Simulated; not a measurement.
# Sc2Au2Si2, r2SCAN: a self-consistent calculation at fixed positions

Program: an electronic-structure code (development build), plane waves with its own PAW datasets. The cell is strained, with displaced atoms. It was generated, and needn't be a real material.

## Input

Lengths are in Å, energies in eV and positions fractional. Keys for the starting density, mixing and convergence are left out.

```yaml
crystal:
  lattice:
    - [4.192045, 0.000344, -0.001901]
    - [-2.095724, 3.627087, 0.004815]
    - [-0.003071, 0.007207, 6.76633]
  atoms:
    - { symbol: Sc, position: [0.002242, 0.010486, 0.5013] }
    - { symbol: Au, position: [0.667602, 0.343643, 0.208492] }
    - { symbol: Au, position: [0.663535, 0.317849, 0.774451] }
    - { symbol: Sc, position: [0.999547, 0.991072, 0.003429] }
    - { symbol: Si, position: [0.329756, 0.664318, 0.295771] }
    - { symbol: Si, position: [0.332323, 0.670879, 0.701496] }
kpoints:
  mp_grid: { grid: [5, 5, 3], shift: [0.0, 0.0, 0.0] }
magnetization:
  spin_polarized: false
scf:
  occupations: { method: fermi_dirac }
  lower_state_search: "off"
hamiltonian:
  pseudopotentials: { kind: paw }
  xc: r2scan
basis:
  ecutwfc: 500
```

## Result

- Free energy: -31891.1100 eV per cell, -5315.1850 eV per atom (its zero depends on the PAW datasets)
- Energy extrapolated to zero smearing: -31891.0885 eV per cell
- Valence electrons: 68
- k-points at the start of the run: 38
- Spin: not polarised

Electrons near each atom are the smooth valence density's integral over a sphere (radii in Å: Sc 1.40, Au 1.40, Si 1.40). The spheres may overlap, only waves up to 11 Å⁻¹ are summed, and the values aren't ionic charges.

| Atom | Electrons |
|---|---|
| Sc 1 | 9.62 |
| Au 2 | 18.21 |
| Au 3 | 18.21 |
| Sc 4 | 9.55 |
| Si 5 | 3.61 |
| Si 6 | 3.66 |

Long-wave Fourier components of the smooth valence density, as the integral over the cell of the density times exp(-iG·r), in electrons:

| h k l | d, Å | Re | Im |
|---|---|---|---|
| 0 0 1 | 6.766 | 5.19 | 0.23 |
| 1 0 0 | 3.630 | -0.78 | 20.4 |
| 1 -1 0 | 3.629 | -0.93 | -20.4 |
| 0 1 0 | 3.627 | -0.25 | -20.8 |
| 0 0 2 | 3.383 | -12.0 | -3.01 |
| 1 -1 -1 | 3.201 | -1.51 | -4.12 |
| 0 1 1 | 3.200 | -0.99 | -2.70 |
| 1 0 1 | 3.199 | -2.29 | 4.69 |
| 1 0 -1 | 3.198 | -2.10 | 5.71 |
| 1 -1 1 | 3.196 | -2.71 | -7.47 |
| 0 1 -1 | 3.194 | -3.37 | -5.78 |
| 1 -1 -2 | 2.477 | 21.6 | 14.0 |
| 0 1 2 | 2.477 | 17.9 | 15.5 |
| 1 0 2 | 2.475 | 21.3 | -13.8 |

This state isn't known to be the ground state.
